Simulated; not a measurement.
# CsSbF6Te, r2SCAN: a self-consistent calculation at fixed positions

Program: an electronic-structure code (development build), plane waves with its own PAW datasets. The cell is a crystal's, with a point defect. It was generated, and needn't be a real material.

## Input

Lengths are in Å, energies in eV and positions fractional. Keys for the starting density, mixing and convergence are left out.

```yaml
crystal:
  lattice:
    - [4.194013, 2.404639, 2.883619]
    - [-4.207152, 2.427163, 2.883812]
    - [0.012937, -4.862742, 2.909352]
  atoms:
    - { symbol: Cs, position: [0.504479, 0.495442, 0.504347] }
    - { symbol: Sb, position: [0.999737, 0.999181, 0.001329] }
    - { symbol: F, position: [0.197778, 0.282782, 0.923483] }
    - { symbol: F, position: [0.917916, 0.199452, 0.285083] }
    - { symbol: F, position: [0.281108, 0.92007, 0.194921] }
    - { symbol: F, position: [0.803706, 0.718413, 0.084488] }
    - { symbol: F, position: [0.077603, 0.798088, 0.712802] }
    - { symbol: F, position: [0.723033, 0.081455, 0.796649] }
    - { symbol: Te, position: [0.042444, 0.569124, 0.054767] }
kpoints:
  mp_grid: { grid: [3, 3, 3], shift: [0.5, 0.5, 0.0] }
magnetization:
  spin_polarized: false
scf:
  occupations: { method: fermi_dirac, width: 0.0875 }
  lower_state_search: "off"
hamiltonian:
  pseudopotentials: { kind: paw }
  xc: r2scan
total_charge: 1
basis:
  ecutwfc: 500
```

## Result

- Free energy: -24037.6081 eV per cell, -2670.8453 eV per atom (its zero depends on the PAW datasets)
- Energy extrapolated to zero smearing: -24037.5452 eV per cell
- Valence electrons: 81
- k-points at the start of the run: 14
- Spin: not polarised

Electrons near each atom are the smooth valence density's integral over a sphere (radii in Å: Cs 1.40, Sb 1.40, F 0.96, Te 1.40). The spheres may overlap, only waves up to 11 Å⁻¹ are summed, and the values aren't ionic charges.

| Atom | Electrons |
|---|---|
| Cs 1 | 6.64 |
| Sb 2 | 13.85 |
| F 3 | 6.82 |
| F 4 | 6.70 |
| F 5 | 6.75 |
| F 6 | 7.04 |
| F 7 | 6.72 |
| F 8 | 6.70 |
| Te 9 | 15.06 |

Long-wave Fourier components of the smooth valence density, as its integral over the cell times exp(-iG·r), in electrons:

| h k l | d, Å | Re | Im |
|---|---|---|---|
| 0 0 1 | 5.596 | 30.6 | -4.46 |
| 0 1 0 | 5.573 | 6.93 | 5.33 |
| 1 0 0 | 5.558 | 32.0 | -3.17 |
| 0 1 -1 | 4.212 | 4.51 | 1.27 |
| 1 -1 0 | 4.200 | 4.19 | -2.23 |
| 1 0 -1 | 4.192 | 27.8 | 0.41 |
| 1 0 1 | 3.734 | 23.3 | -6.89 |
| 0 1 1 | 3.730 | 6.98 | 7.55 |
| 1 1 0 | 3.715 | 6.74 | 7.41 |
| 1 -1 1 | 3.366 | 2.38 | 1.71 |
| 1 -1 -1 | 3.353 | 3.65 | -4.89 |
| 1 1 -1 | 3.348 | 2.94 | 3.05 |
| 1 1 1 | 2.892 | -24.8 | 7.86 |
| 0 0 2 | 2.798 | 5.14 | -6.59 |

This state isn't known to be the ground state.
